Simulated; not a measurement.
# CuZrF6, r2SCAN: a self-consistent calculation at fixed positions

Program: an electronic-structure code (development build), plane waves with its own PAW datasets. The cell is a known structure type with other elements put in, at an estimated volume. It was generated, and needn't be a real material.

## Input

Lengths are in Å, energies in eV and positions fractional. Keys for the starting density, mixing and convergence are left out.

```yaml
crystal:
  lattice:
    - [0.0, 4.03063386, 4.03063386]
    - [4.03063386, 0.0, 4.03063386]
    - [4.03063386, 4.03063386, 0.0]
  atoms:
    - { symbol: Cu, position: [0.0, 0.0, 0.0] }
    - { symbol: Zr, position: [0.5, 0.5, 0.5] }
    - { symbol: F, position: [0.748, 0.252, 0.252] }
    - { symbol: F, position: [0.252, 0.748, 0.252] }
    - { symbol: F, position: [0.252, 0.748, 0.748] }
    - { symbol: F, position: [0.748, 0.252, 0.748] }
    - { symbol: F, position: [0.252, 0.252, 0.748] }
    - { symbol: F, position: [0.748, 0.748, 0.252] }
kpoints:
  mp_grid: { grid: [4, 4, 4], shift: [0.0, 0.0, 0.0] }
magnetization:
  spin_polarized: false
scf:
  occupations: { method: fermi_dirac, width: 0.0262 }
  lower_state_search: "off"
hamiltonian:
  pseudopotentials: { kind: paw }
  xc: r2scan
basis:
  ecutwfc: 500
```

## Result

- Free energy: -15692.0475 eV per cell, -1961.5059 eV per atom (its zero depends on the PAW datasets)
- Energy extrapolated to zero smearing: -15692.0367 eV per cell
- Valence electrons: 73
- k-points at the start of the run: 8
- Spin: not polarised

Electrons near each atom are the smooth valence density's integral over a sphere (radii in Å: Cu 1.40, Zr 1.40, F 0.96). The spheres may overlap, only waves up to 11 Å⁻¹ are summed, and the values aren't ionic charges.

| Atom | Electrons |
|---|---|
| Cu 1 | 18.46 |
| Zr 2 | 10.47 |
| F 3 | 6.78 |
| F 4 | 6.78 |
| F 5 | 6.78 |
| F 6 | 6.78 |
| F 7 | 6.78 |
| F 8 | 6.78 |

Long-wave Fourier components of the smooth valence density, as its integral over the cell times exp(-iG·r), in electrons:

| h k l | d, Å | Re | Im |
|---|---|---|---|
| 0 0 1 | 4.654 | 7.78 | 0.00 |
| 0 1 0 | 4.654 | 7.78 | 0.00 |
| 1 0 0 | 4.654 | 7.78 | 0.00 |
| 1 1 1 | 4.654 | 7.78 | 0.00 |
| 0 1 1 | 4.031 | 35.7 | 0.00 |
| 1 0 1 | 4.031 | 35.7 | 0.00 |
| 1 1 0 | 4.031 | 35.7 | 0.00 |
| 0 1 -1 | 2.850 | 8.79 | 0.00 |
| 1 0 -1 | 2.850 | 8.79 | 0.00 |
| 1 1 2 | 2.850 | 8.79 | 0.00 |
| 1 2 1 | 2.850 | 8.79 | 0.00 |
| 1 -1 0 | 2.850 | 8.79 | 0.00 |
| 2 1 1 | 2.850 | 8.79 | 0.00 |
| 0 1 2 | 2.431 | 8.64 | 0.00 |

This state isn't known to be the ground state.
